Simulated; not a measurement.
# BrP2Mn2, PBE0: a self-consistent calculation at fixed positions

Program: an electronic-structure code (development build), plane waves with its own PAW datasets. The cell is a known structure type with other elements put in, then strained and with its atoms displaced. It was generated, and needn't be a real material.

## Input

Lengths are in Å, energies in eV and positions fractional. Keys for the starting density, mixing and convergence are left out.

```yaml
crystal:
  lattice:
    - [2.183123, 3.634642, -0.066403]
    - [-2.072869, 3.570987, -0.044057]
    - [-0.037939, -0.108276, 6.935687]
  atoms:
    - { symbol: Br, position: [0.018134, 0.981539, 0.008371] }
    - { symbol: P, position: [0.317258, 0.32697, 0.253017] }
    - { symbol: P, position: [0.67266, 0.65973, 0.73802] }
    - { symbol: Mn, position: [0.319816, 0.342651, 0.618821], spin: 4.5 }
    - { symbol: Mn, position: [0.673593, 0.663814, 0.373491], spin: 4.5 }
kpoints:
  mp_grid: { grid: [3, 3, 2], shift: [0, 0, 0] }
magnetization:
  spin_polarized: true
scf:
  occupations: { method: fermi_dirac, width: 0.0944 }
hamiltonian:
  pseudopotentials: { kind: paw }
  xc: pbe0
basis:
  ecutwfc: 420
```

## Result

The hybrid ran on the mesh above. Its free energy and density were then corrected to a 5×5×3 mesh, by adding the change that a PBE run showed between the two meshes.

- Free energy: -12093.2399 eV per cell, -2418.6480 eV per atom (its zero depends on the PAW datasets)
- Valence electrons: 47
- k-points at the start of the run: 10
- Spin: collinear
- Total spin moment of the cell: about 7.2 μB

Electrons near each atom are the smooth valence density's integral over a sphere (radii in Å: Br 1.40, P 1.39, Mn 1.40). The spheres may overlap, only waves up to 11 Å⁻¹ are summed, and the values aren't ionic charges. The spin moments are the program's own, from other spheres that don't overlap.

| Atom | Electrons | Spin moment, μB |
|---|---|---|
| Br 1 | 6.01 | -0.37 |
| P 2 | 4.37 | -0.55 |
| P 3 | 4.37 | -0.47 |
| Mn 4 | 14.01 | 4.16 |
| Mn 5 | 14.02 | 4.14 |

Long-wave Fourier components of the smooth valence density, as its integral over the cell times exp(-iG·r), in electrons:

| h k l | d, Å | Re | Im |
|---|---|---|---|
| 0 0 1 | 6.933 | -14.2 | -0.78 |
| 1 0 0 | 3.712 | -8.53 | -0.71 |
| 0 1 0 | 3.616 | -10.8 | 0.59 |
| 1 1 0 | 3.600 | -10.7 | -0.21 |
| 0 0 2 | 3.466 | -0.24 | -0.59 |
| 1 0 -1 | 3.306 | 0.73 | -0.15 |
| 1 0 1 | 3.240 | 19.9 | 0.16 |
| 1 1 -1 | 3.236 | 20.8 | -0.45 |
| 0 1 -1 | 3.215 | 2.45 | 0.80 |
| 0 1 1 | 3.197 | 20.6 | 0.04 |
| 1 1 1 | 3.156 | 1.93 | 0.10 |
| 1 0 -2 | 2.565 | 19.0 | -0.52 |
| 1 1 -2 | 2.536 | -12.6 | 1.01 |
| 0 1 -2 | 2.511 | 17.7 | -0.62 |

This state isn't known to be the ground state.
